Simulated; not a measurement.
# Mn2Se4Cs4, ωPBEh: a self-consistent calculation at fixed positions

Program: an electronic-structure code (development build), plane waves with its own PAW datasets. The cell is a known structure type with other elements put in, at an estimated volume. It was generated, and needn't be a real material.

## Input

Lengths are in Å, energies in eV and positions fractional. Keys for the starting density, mixing and convergence are left out.

```yaml
crystal:
  lattice:
    - [0.0, 0.0, 6.523977]
    - [7.719124, 0.0, 0.0]
    - [3.859562, 7.008647, -3.261989]
  atoms:
    - { symbol: Mn, position: [0.25, 0.0, 0.0] }
    - { symbol: Mn, position: [0.75, 0.0, 0.0] }
    - { symbol: Se, position: [0.9047, 0.2732, 0.8094] }
    - { symbol: Se, position: [0.0953, 0.7268, 0.1906] }
    - { symbol: Se, position: [0.5953, 0.0826, 0.1906] }
    - { symbol: Se, position: [0.4047, 0.9174, 0.8094] }
    - { symbol: Cs, position: [0.1504, 0.1924, 0.3008] }
    - { symbol: Cs, position: [0.8496, 0.8076, 0.6992] }
    - { symbol: Cs, position: [0.3496, 0.4932, 0.6992] }
    - { symbol: Cs, position: [0.6504, 0.5068, 0.3008] }
kpoints:
  mp_grid: { grid: [2, 2, 2], shift: [0, 0, 0] }
magnetization:
  spin_polarized: false
scf:
  occupations: { method: methfessel_paxton, width: 0.1871 }
hamiltonian:
  pseudopotentials: { kind: paw }
  xc: wpbeh
basis:
  ecutwfc: 420
```

## Result

The hybrid ran on the mesh above. Its free energy and density were then corrected to a 3×3×3 mesh, by adding the change that a PBE run showed between the two meshes.

- Free energy: -52367.7600 eV per cell, -5236.7760 eV per atom (its zero depends on the PAW datasets)
- Valence electrons: 130
- k-points at the start of the run: 5
- Spin: not polarised

Electrons near each atom are the smooth valence density's integral over a sphere (radii in Å: Mn 1.40, Se 1.40, Cs 1.40). The spheres may overlap, only waves up to 11 Å⁻¹ are summed, and the values aren't ionic charges.

| Atom | Electrons |
|---|---|
| Mn 1 | 14.29 |
| Mn 2 | 14.29 |
| Se 3 | 15.08 |
| Se 4 | 15.08 |
| Se 5 | 15.08 |
| Se 6 | 15.08 |
| Cs 7 | 6.70 |
| Cs 8 | 6.70 |
| Cs 9 | 6.70 |
| Cs 10 | 6.70 |

Long-wave Fourier components of the smooth valence density, as its integral over the cell times exp(-iG·r), in electrons:

| h k l | d, Å | Re | Im |
|---|---|---|---|
| 0 0 1 | 7.009 | 40.6 | 0.00 |
| 0 1 0 | 6.762 | 40.1 | 0.00 |
| 0 1 1 | 6.762 | 40.1 | 0.00 |
| 1 1 1 | 4.061 | 28.2 | 0.00 |
| 1 1 -1 | 4.061 | -28.2 | 0.00 |
| 1 -1 0 | 4.061 | -28.2 | 0.00 |
| 1 -1 -2 | 4.061 | 28.2 | 0.00 |
| 0 1 2 | 3.997 | 28.5 | 0.00 |
| 0 1 -1 | 3.997 | 28.5 | 0.00 |
| 0 2 1 | 3.860 | -14.7 | 0.00 |
| 0 0 2 | 3.504 | -25.4 | 0.00 |
| 0 2 0 | 3.381 | 13.1 | 0.00 |
| 0 2 2 | 3.381 | 13.1 | 0.00 |
| 2 0 -1 | 3.262 | 38.3 | 0.00 |

This state isn't known to be the ground state.
